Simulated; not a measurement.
# O4Os2, PBE +U: a self-consistent calculation at fixed positions

Program: an electronic-structure code (development build), plane waves with its own PAW datasets. The cell is a known structure type with other elements put in, then strained and with its atoms displaced. It was generated, and needn't be a real material.

## Input

Lengths are in Å, energies in eV and positions fractional. Keys for the starting density, mixing and convergence are left out.

```yaml
crystal:
  lattice:
    - [4.559954, 0.006691, -0.039591]
    - [0.006691, 4.483664, -0.146786]
    - [-0.027252, -0.10104, 3.1384]
  atoms:
    - { symbol: O, position: [0.309399, 0.307942, 0.006149], spin: 0.0 }
    - { symbol: O, position: [0.193955, 0.802937, 0.504564], spin: 0.0 }
    - { symbol: O, position: [0.688293, 0.68712, 0.996605], spin: 0.0 }
    - { symbol: O, position: [0.805582, 0.187758, 0.50928], spin: 0.0 }
    - { symbol: Os, position: [0.990636, 0.001968, 0.001223], spin: 2.0 }
    - { symbol: Os, position: [0.503887, 0.491268, 0.50425], spin: 2.0 }
kpoints:
  mp_grid: { grid: [4, 4, 6], shift: [0.5, 0.5, 0.0] }
magnetization:
  spin_polarized: true
scf:
  occupations: { method: methfessel_paxton, width: 0.0598 }
hamiltonian:
  pseudopotentials: { kind: paw }
  xc: pbe
  hubbard:
    projectors: all-electron-ortho-atomic
    sites:
      - { species: Os, l: d, u_eff: 2.02 }
      - { species: O, l: p, u_eff: 0.0 }
    v: [{ species: [Os, O], l: [d, p], v: 1.58, r_cut: 2.293 }]
basis:
  ecutwfc: 420
```

## Result

- Free energy: -25033.6865 eV per cell, -4172.2811 eV per atom (its zero depends on the PAW datasets)
- Energy extrapolated to zero smearing: -25033.6865 eV per cell
- Valence electrons: 56
- k-points at the start of the run: 48
- Spin: collinear
- Total spin moment of the cell: about 0.0 μB

Electrons near each atom are the smooth valence density's integral over a sphere (radii in Å: O 0.95, Os 1.40). The spheres may overlap, only waves up to 11 Å⁻¹ are summed, and the values aren't ionic charges. The spin moments are the program's own, from other spheres that don't overlap.

| Atom | Electrons | Spin moment, μB |
|---|---|---|
| O 1 | 5.78 | 0.00 |
| O 2 | 5.75 | 0.00 |
| O 3 | 5.80 | 0.00 |
| O 4 | 5.82 | 0.00 |
| Os 5 | 15.47 | 0.12 |
| Os 6 | 15.63 | -0.10 |

Long-wave Fourier components of the smooth valence density, as its integral over the cell times exp(-iG·r), in electrons:

| h k l | d, Å | Re | Im |
|---|---|---|---|
| 1 0 0 | 4.559 | -0.30 | 0.96 |
| 0 1 0 | 4.477 | -0.15 | -0.74 |
| 1 1 0 | 3.198 | 21.5 | 0.87 |
| 1 -1 0 | 3.191 | 21.2 | 0.01 |
| 0 0 1 | 3.133 | 0.02 | 0.49 |
| 0 1 -1 | 2.649 | 9.96 | 0.31 |
| 1 0 -1 | 2.603 | 10.0 | 0.38 |
| 1 0 1 | 2.562 | 9.13 | 0.13 |
| 0 1 1 | 2.492 | 8.90 | 0.07 |
| 1 1 -1 | 2.306 | -12.2 | -0.70 |
| 2 0 0 | 2.280 | 2.40 | 0.36 |
| 1 -1 1 | 2.275 | 12.1 | 0.62 |
| 0 2 0 | 2.238 | 2.37 | 0.07 |
| 1 -1 -1 | 2.198 | 11.7 | 0.89 |

This state isn't known to be the ground state.
